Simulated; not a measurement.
# Ba2Co2Rh2O2, PBE +U with spin-orbit coupling: a self-consistent calculation at fixed positions

Program: an electronic-structure code (development build), plane waves with its own PAW datasets. The cell is a known structure type with other elements put in, at an estimated volume. It was generated, and needn't be a real material.

## Input

Lengths are in Å, energies in eV and positions fractional. Keys for the starting density, mixing and convergence are left out.

```yaml
crystal:
  lattice:
    - [3.731298, 0.0, 0.0]
    - [1.865649, -6.052964, 0.0]
    - [0.0, 0.0, -5.761431]
  atoms:
    - { symbol: Ba, position: [0.39205, 0.2159, 0.75] }
    - { symbol: Ba, position: [0.60795, 0.7841, 0.25] }
    - { symbol: Co, position: [0.09778, 0.80444, 0.75], spin: 3, spin_axis: [0.0, 0.0, -1.0] }
    - { symbol: Co, position: [0.90222, 0.19556, 0.25], spin: 3, spin_axis: [0.0, 0.0, -1.0] }
    - { symbol: Rh, position: [0.69394, 0.61212, 0.75], spin: 1, spin_axis: [0.0, 0.0, -1.0] }
    - { symbol: Rh, position: [0.30606, 0.38788, 0.25], spin: 1, spin_axis: [0.0, 0.0, -1.0] }
    - { symbol: O, position: [0.0, 0.0, 0.0] }
    - { symbol: O, position: [0.0, 0.0, 0.5] }
kpoints:
  mp_grid: { grid: [5, 3, 3], shift: [0.0, 0.0, 0.0] }
magnetization:
  noncollinear: true
  spin_orbit: true
scf:
  occupations: { method: fermi_dirac }
hamiltonian:
  pseudopotentials: { kind: paw_fr }
  xc: pbe
  hubbard:
    projectors: all-electron-ortho-atomic
    sites: [{ species: Co, l: d, u_eff: 1.17 }]
basis:
  ecutwfc: 420
```

## Result

- Free energy: -36102.3016 eV per cell, -4512.7877 eV per atom (its zero depends on the PAW datasets)
- Energy extrapolated to zero smearing: -36102.2125 eV per cell
- Valence electrons: 100
- k-points at the start of the run: 45 (the crystal's symmetry wasn't imposed)
- Spin: spinor wavefunctions
- Total spin moment of the cell: about (0.0, 0.0, 0.0) μB

Electrons near each atom are the smooth valence density's integral over a sphere (radii in Å: Ba 1.40, Co 1.39, Rh 1.40, O 0.95). The spheres may overlap, only waves up to 11 Å⁻¹ are summed, and the values aren't ionic charges. The spin moments are the program's own, under a smooth weight round each atom that overlaps its neighbours', so an atom can show some of a neighbour's spin and they needn't add up to the total.

| Atom | Electrons | Spin moment (x, y, z), μB |
|---|---|---|
| Ba 1 | 7.52 | 0.00, -0.03, 0.00 |
| Ba 2 | 7.52 | 0.00, 0.03, 0.00 |
| Co 3 | 17.57 | 0.02, -1.92, 0.00 |
| Co 4 | 17.57 | -0.02, 1.92, 0.00 |
| Rh 5 | 16.51 | 0.01, -0.66, 0.00 |
| Rh 6 | 16.51 | -0.01, 0.66, 0.00 |
| O 7 | 5.72 | 0.00, 0.00, 0.00 |
| O 8 | 5.72 | 0.00, 0.00, 0.00 |

Eigenvalues of the Hubbard occupation matrices (spin and orbital together):

- Co 3 3d: 0.35 0.47 0.60 0.66 0.72 0.94 0.95 0.95 0.98 0.98
- Co 4 3d: 0.35 0.47 0.60 0.66 0.72 0.94 0.95 0.95 0.98 0.98

Long-wave Fourier components of the smooth valence density, as its integral over the cell times exp(-iG·r), in electrons:

| h k l | d, Å | Re | Im |
|---|---|---|---|
| 0 1 0 | 6.053 | 1.81 | 0.00 |
| 0 1 1 | 4.173 | -33.4 | 0.00 |
| 0 1 -1 | 4.173 | 33.4 | 0.00 |
| 1 0 0 | 3.566 | 16.3 | 0.00 |
| 1 1 0 | 3.566 | 16.3 | 0.00 |
| 1 0 1 | 3.032 | -1.39 | 0.00 |
| 1 0 -1 | 3.032 | 1.39 | 0.00 |
| 1 1 1 | 3.032 | 1.39 | 0.00 |
| 1 1 -1 | 3.032 | -1.39 | 0.00 |
| 0 2 0 | 3.026 | -13.5 | 0.00 |
| 0 0 2 | 2.881 | -42.7 | 0.00 |
| 1 2 0 | 2.740 | 21.8 | 0.00 |
| 1 -1 0 | 2.740 | 21.8 | 0.00 |
| 0 2 1 | 2.679 | 6.64 | 0.00 |

This state isn't known to be the ground state.
